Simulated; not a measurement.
# Fe2C2O6, LDA: a self-consistent calculation at fixed positions

Program: an electronic-structure code (development build), plane waves with its own PAW datasets. The cell matches entry 9016709 of the Crystallography Open Database, at 0.977 times its volume per atom.

## Input

Lengths are in Å, energies in eV and positions fractional. Keys for the starting density, mixing and convergence are left out.

```yaml
crystal:
  lattice:
    - [2.15684078, 1.2452518, 4.12712252]
    - [-2.15684078, 1.2452518, 4.12712252]
    - [0.0, -2.4905036, 4.12712252]
  atoms:
    - { symbol: Fe, position: [0.0, 0.0, 0.0] }
    - { symbol: Fe, position: [0.5, 0.5, 0.5] }
    - { symbol: C, position: [0.25, 0.25, 0.25] }
    - { symbol: C, position: [0.75, 0.75, 0.75] }
    - { symbol: O, position: [0.5396, 0.9604, 0.25] }
    - { symbol: O, position: [0.25, 0.5396, 0.9604] }
    - { symbol: O, position: [0.9604, 0.25, 0.5396] }
    - { symbol: O, position: [0.4604, 0.0396, 0.75] }
    - { symbol: O, position: [0.75, 0.4604, 0.0396] }
    - { symbol: O, position: [0.0396, 0.75, 0.4604] }
kpoints:
  mp_grid: { grid: [5, 5, 5], shift: [0.0, 0.0, 0.0] }
magnetization:
  spin_polarized: false
scf:
  occupations: { method: fermi_dirac }
  lower_state_search: "off"
hamiltonian:
  pseudopotentials: { kind: paw }
  xc: lda
basis:
  ecutwfc: 420
```

## Result

- Free energy: -12652.7848 eV per cell, -1265.2785 eV per atom (its zero depends on the PAW datasets)
- Energy extrapolated to zero smearing: -12652.7798 eV per cell
- Valence electrons: 76
- k-points at the start of the run: 19
- Spin: not polarised

Electrons near each atom are the smooth valence density's integral over a sphere (radii in Å: Fe 1.40, C 1.06, O 0.95). The spheres may overlap, only waves up to 11 Å⁻¹ are summed, and the values aren't ionic charges.

| Atom | Electrons |
|---|---|
| Fe 1 | 17.83 |
| Fe 2 | 17.83 |
| C 3 | 6.49 |
| C 4 | 6.49 |
| O 5 | 6.15 |
| O 6 | 6.15 |
| O 7 | 6.15 |
| O 8 | 6.15 |
| O 9 | 6.15 |
| O 10 | 6.15 |

Long-wave Fourier components of the smooth valence density, as its integral over the cell times exp(-iG·r), in electrons:

| h k l | d, Å | Re | Im |
|---|---|---|---|
| 0 1 1 | 3.199 | 14.7 | 0.00 |
| 1 0 1 | 3.199 | 14.7 | 0.00 |
| 1 1 0 | 3.199 | 14.7 | 0.00 |
| 1 2 1 | 2.384 | 26.5 | 0.00 |
| 2 1 1 | 2.384 | 26.5 | 0.00 |
| 1 1 2 | 2.384 | 26.5 | 0.00 |
| 1 -1 0 | 2.157 | 11.6 | 0.00 |
| 0 1 -1 | 2.157 | 11.6 | 0.00 |
| 1 0 -1 | 2.157 | 11.6 | 0.00 |
| 2 2 2 | 2.064 | -3.89 | 0.00 |
| 0 2 1 | 1.911 | 13.7 | 0.00 |
| 2 0 1 | 1.911 | -13.7 | 0.00 |
| 1 2 0 | 1.911 | -13.7 | 0.00 |
| 2 1 0 | 1.911 | 13.7 | 0.00 |

This state isn't known to be the ground state.
